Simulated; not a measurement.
# B2K6As4, BLYP: a self-consistent calculation at fixed positions

Program: an electronic-structure code (development build), plane waves with its own PAW datasets. The cell is a known structure type with other elements put in, at an estimated volume. It was generated, and needn't be a real material.

## Input

Lengths are in Å, energies in eV and positions fractional. Keys for the starting density, mixing and convergence are left out.

```yaml
crystal:
  lattice:
    - [4.584118, 4.437934, 0.0]
    - [4.584118, -4.437934, 0.0]
    - [3.176491, 0.0, -8.482374]
  atoms:
    - { symbol: B, position: [0.2147, 0.7853, 0.75] }
    - { symbol: B, position: [0.7853, 0.2147, 0.25] }
    - { symbol: K, position: [0.15627, 0.84373, 0.25] }
    - { symbol: K, position: [0.84373, 0.15627, 0.75] }
    - { symbol: As, position: [0.09941, 0.65795, 0.64484] }
    - { symbol: As, position: [0.34205, 0.90059, 0.85516] }
    - { symbol: As, position: [0.90059, 0.34205, 0.35516] }
    - { symbol: As, position: [0.65795, 0.09941, 0.14484] }
    - { symbol: K, position: [0.34199, 0.24225, 0.4823] }
    - { symbol: K, position: [0.75775, 0.65801, 0.0177] }
    - { symbol: K, position: [0.65801, 0.75775, 0.5177] }
    - { symbol: K, position: [0.24225, 0.34199, 0.9823] }
kpoints:
  mp_grid: { grid: [3, 3, 2], shift: [0.0, 0.0, 0.5] }
magnetization:
  spin_polarized: false
scf:
  occupations: { method: methfessel_paxton, width: 0.0605 }
  lower_state_search: "off"
hamiltonian:
  pseudopotentials: { kind: paw }
  xc: blyp
basis:
  ecutwfc: 420
```

## Result

- Free energy: -29044.1356 eV per cell, -2420.3446 eV per atom (its zero depends on the PAW datasets)
- Energy extrapolated to zero smearing: -29044.1356 eV per cell
- Valence electrons: 120
- k-points at the start of the run: 6
- Spin: not polarised

Electrons near each atom are the smooth valence density's integral over a sphere (radii in Å: B 1.15, K 1.40, As 1.40). The spheres may overlap, only waves up to 11 Å⁻¹ are summed, and the values aren't ionic charges.

| Atom | Electrons |
|---|---|
| B 1 | 3.65 |
| B 2 | 3.65 |
| K 3 | 7.84 |
| K 4 | 7.84 |
| As 5 | 14.55 |
| As 6 | 14.55 |
| As 7 | 14.55 |
| As 8 | 14.55 |
| K 9 | 7.85 |
| K 10 | 7.85 |
| K 11 | 7.85 |
| K 12 | 7.85 |

Long-wave Fourier components of the smooth valence density, as its integral over the cell times exp(-iG·r), in electrons:

| h k l | d, Å | Re | Im |
|---|---|---|---|
| 0 1 0 | 6.171 | 9.29 | 0.00 |
| 1 0 0 | 6.171 | 9.29 | 0.00 |
| 1 0 1 | 5.723 | 9.34 | 0.00 |
| 0 1 1 | 5.723 | -9.34 | 0.00 |
| 0 1 -1 | 4.482 | 34.6 | 0.00 |
| 1 0 -1 | 4.482 | -34.6 | 0.00 |
| 1 -1 0 | 4.438 | -34.1 | 0.00 |
| 1 1 0 | 4.293 | -3.14 | 0.00 |
| 0 0 2 | 4.241 | -3.88 | 0.00 |
| 0 1 2 | 3.997 | -4.47 | 0.00 |
| 1 0 2 | 3.997 | -4.47 | 0.00 |
| 1 -1 1 | 3.932 | 2.03 | 0.00 |
| 1 -1 -1 | 3.932 | -2.03 | 0.00 |
| 1 1 2 | 3.744 | 6.17 | 0.00 |

This state isn't known to be the ground state.
